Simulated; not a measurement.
# CuBi, a composed functional: a self-consistent calculation at fixed positions

Program: an electronic-structure code (development build), plane waves with its own PAW datasets. The cell is a known structure type with other elements put in, then strained and with its atoms displaced. It was generated, and needn't be a real material.

## Input

Lengths are in Å, energies in eV and positions fractional. Keys for the starting density, mixing and convergence are left out.

```yaml
crystal:
  lattice:
    - [0.023838, 3.209875, 3.127899]
    - [3.162796, 0.034356, 3.117381]
    - [3.155133, 3.191693, 0.04202]
  atoms:
    - { symbol: Cu, position: [0.997932, 0.004005, 0.036531] }
    - { symbol: Bi, position: [0.470459, 0.512176, 0.47635] }
kpoints:
  mp_grid: { grid: [5, 5, 5], shift: [0.0, 0.0, 0.0] }
magnetization:
  spin_polarized: false
scf:
  occupations: { method: cold, width: 0.1068 }
  lower_state_search: "off"
hamiltonian:
  pseudopotentials: { kind: paw }
  xc:
    exchange: { pbe: { weight: 1.0, kappa: 0.734, mu: 0.227 } }
    correlation: pbe
basis:
  ecutwfc: 420
```

## Result

- Free energy: -19032.4287 eV per cell, -9516.2143 eV per atom (its zero depends on the PAW datasets)
- Energy extrapolated to zero smearing: -19032.4278 eV per cell
- Valence electrons: 34
- k-points at the start of the run: 63
- Spin: not polarised

Electrons near each atom are the smooth valence density's integral over a sphere (radii in Å: Cu 1.40, Bi 1.40). The spheres may overlap, only waves up to 11 Å⁻¹ are summed, and the values aren't ionic charges.

| Atom | Electrons |
|---|---|
| Cu 1 | 18.11 |
| Bi 2 | 12.64 |

Long-wave Fourier components of the smooth valence density, as the integral over the cell of the density times exp(-iG·r), in electrons:

| h k l | d, Å | Re | Im |
|---|---|---|---|
| 1 1 1 | 3.668 | 6.12 | -6.21 |
| 1 0 0 | 3.631 | 6.46 | -1.54 |
| 0 1 0 | 3.616 | 6.33 | 0.32 |
| 0 0 1 | 3.603 | 6.00 | -4.96 |
| 1 0 1 | 3.183 | 22.4 | -0.52 |
| 0 1 1 | 3.147 | 22.5 | -3.17 |
| 1 1 0 | 3.101 | 22.8 | 0.69 |
| 1 1 2 | 2.244 | 16.0 | -3.54 |
| 2 1 1 | 2.240 | 16.9 | -0.54 |
| 1 -1 0 | 2.232 | 17.5 | 1.84 |
| 1 2 1 | 2.220 | 17.1 | -2.31 |
| 0 1 -1 | 2.203 | 17.1 | 1.34 |
| 1 0 -1 | 2.198 | 17.0 | 3.13 |
| 2 1 2 | 1.926 | 6.53 | -7.20 |

This state isn't known to be the ground state.
